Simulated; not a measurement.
# Nd4Ge6Li4, revPBE: a self-consistent calculation at fixed positions

Program: an electronic-structure code (development build), plane waves with its own PAW datasets. The cell is strained, with displaced atoms. It was generated, and needn't be a real material.

## Input

Lengths are in Å, energies in eV and positions fractional. Keys for the starting density, mixing and convergence are left out.

```yaml
crystal:
  lattice:
    - [4.322823, 0.091605, -0.071966]
    - [1.968162, -9.625642, -0.229578]
    - [0.112135, -0.142991, -6.608813]
  atoms:
    - { symbol: Nd, position: [0.447508, 0.097734, 0.759777] }
    - { symbol: Nd, position: [0.588158, 0.896058, 0.264624] }
    - { symbol: Nd, position: [0.689751, 0.679886, 0.741886] }
    - { symbol: Nd, position: [0.352776, 0.300427, 0.259114] }
    - { symbol: Ge, position: [0.056682, 0.877187, 0.941124] }
    - { symbol: Ge, position: [0.940953, 0.122679, 0.454255] }
    - { symbol: Ge, position: [0.960765, 0.123064, 0.08756] }
    - { symbol: Ge, position: [0.077631, 0.884266, 0.558781] }
    - { symbol: Ge, position: [0.283455, 0.418181, 0.716444] }
    - { symbol: Ge, position: [0.691061, 0.542329, 0.293535] }
    - { symbol: Li, position: [0.217089, 0.611826, 0.429695] }
    - { symbol: Li, position: [0.816099, 0.364716, 0.920362] }
    - { symbol: Li, position: [0.855289, 0.382108, 0.557318] }
    - { symbol: Li, position: [0.17126, 0.612113, 0.054525] }
kpoints:
  mp_grid: { grid: [4, 2, 3], shift: [0.5, 0.5, 0.0] }
magnetization:
  spin_polarized: false
scf:
  occupations: { method: fermi_dirac }
  lower_state_search: "off"
hamiltonian:
  pseudopotentials: { kind: paw }
  xc: revpbe
basis:
  ecutwfc: 420
```

## Result

- Free energy: -55969.0948 eV per cell, -3997.7925 eV per atom (its zero depends on the PAW datasets)
- Energy extrapolated to zero smearing: -55967.9043 eV per cell
- Valence electrons: 152
- k-points at the start of the run: 12
- Spin: not polarised

Electrons near each atom are the smooth valence density's integral over a sphere (radii in Å: Nd 1.40, Ge 1.40, Li 1.40). The spheres may overlap, only waves up to 11 Å⁻¹ are summed, and the values aren't ionic charges.

| Atom | Electrons |
|---|---|
| Nd 1 | 11.58 |
| Nd 2 | 11.56 |
| Nd 3 | 11.53 |
| Nd 4 | 11.58 |
| Ge 5 | 13.07 |
| Ge 6 | 13.23 |
| Ge 7 | 13.16 |
| Ge 8 | 13.18 |
| Ge 9 | 12.95 |
| Ge 10 | 12.98 |
| Li 11 | 3.11 |
| Li 12 | 2.95 |
| Li 13 | 3.31 |
| Li 14 | 2.81 |

Long-wave Fourier components of the smooth valence density, as its integral over the cell times exp(-iG·r), in electrons:

| h k l | d, Å | Re | Im |
|---|---|---|---|
| 0 1 0 | 9.658 | 17.2 | -4.10 |
| 0 0 1 | 6.602 | -9.25 | -0.68 |
| 0 1 1 | 5.562 | -3.84 | 0.17 |
| 0 1 -1 | 5.345 | 12.9 | 1.34 |
| 0 2 0 | 4.829 | 11.0 | 2.62 |
| 1 0 0 | 4.253 | 14.2 | -0.21 |
| 1 1 0 | 4.177 | 12.7 | -0.92 |
| 0 2 1 | 3.979 | -11.4 | -2.18 |
| 0 2 -1 | 3.821 | 2.68 | 0.87 |
| 1 -1 0 | 3.659 | 32.4 | -2.49 |
| 1 0 1 | 3.616 | 17.5 | 0.67 |
| 1 1 1 | 3.600 | -15.0 | -2.81 |
| 1 0 -1 | 3.535 | -13.4 | -2.84 |
| 1 2 0 | 3.518 | 23.4 | 2.45 |

This state isn't known to be the ground state.
